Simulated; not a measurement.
# Ga4ErV2, PBE: a self-consistent calculation at fixed positions

Program: an electronic-structure code (development build), plane waves with its own PAW datasets. The cell matches entry 1524857 of the Crystallography Open Database, at 1.013 times its volume per atom.

## Input

Lengths are in Å, energies in eV and positions fractional. Keys for the starting density, mixing and convergence are left out.

```yaml
crystal:
  lattice:
    - [0.0, 0.0, 5.259824]
    - [3.30685, -3.30685, 2.629912]
    - [3.30685, 3.30685, -2.629912]
  atoms:
    - { symbol: Ga, position: [0.302, 0.0, 0.604] }
    - { symbol: Ga, position: [0.302, 0.396, 0.0] }
    - { symbol: Ga, position: [0.698, 1.0, 0.396] }
    - { symbol: Ga, position: [0.698, 0.604, 0.0] }
    - { symbol: Er, position: [0.0, 0.0, 0.0] }
    - { symbol: V, position: [0.75, 0.5, 0.5] }
    - { symbol: V, position: [0.25, 0.5, 0.5] }
kpoints:
  mp_grid: { grid: [5, 4, 4], shift: [0.0, 0.0, 0.0] }
magnetization:
  spin_polarized: false
scf:
  occupations: { method: fermi_dirac }
  lower_state_search: "off"
hamiltonian:
  pseudopotentials: { kind: paw }
  xc: pbe
basis:
  ecutwfc: 420
```

## Result

- Free energy: -33045.5476 eV per cell, -4720.7925 eV per atom (its zero depends on the PAW datasets)
- Energy extrapolated to zero smearing: -33045.2036 eV per cell
- Valence electrons: 100
- k-points at the start of the run: 27
- Spin: not polarised

Electrons near each atom are the smooth valence density's integral over a sphere (radii in Å: Ga 1.40, Er 1.40, V 1.40). The spheres may overlap, only waves up to 11 Å⁻¹ are summed, and the values aren't ionic charges.

| Atom | Electrons |
|---|---|
| Ga 1 | 12.29 |
| Ga 2 | 12.29 |
| Ga 3 | 12.29 |
| Ga 4 | 12.29 |
| Er 5 | 20.13 |
| V 6 | 12.16 |
| V 7 | 12.16 |

Long-wave Fourier components of the smooth valence density, as its integral over the cell times exp(-iG·r), in electrons:

| h k l | d, Å | Re | Im |
|---|---|---|---|
| 0 0 1 | 4.677 | 1.27 | 0.00 |
| 0 1 0 | 4.677 | 1.27 | 0.00 |
| 1 0 0 | 4.117 | 3.77 | 0.00 |
| 1 0 -1 | 4.117 | 3.77 | 0.00 |
| 1 1 0 | 4.117 | 3.77 | 0.00 |
| 1 1 -1 | 4.117 | 3.77 | 0.00 |
| 0 1 1 | 3.307 | 2.87 | 0.00 |
| 0 1 -1 | 3.307 | 2.87 | 0.00 |
| 2 1 -1 | 2.630 | 32.2 | 0.00 |
| 1 0 1 | 2.578 | 21.4 | 0.00 |
| 1 0 -2 | 2.578 | 21.4 | 0.00 |
| 1 1 1 | 2.578 | 21.4 | 0.00 |
| 1 1 -2 | 2.578 | 21.4 | 0.00 |
| 1 2 0 | 2.578 | 21.4 | 0.00 |

This state isn't known to be the ground state.
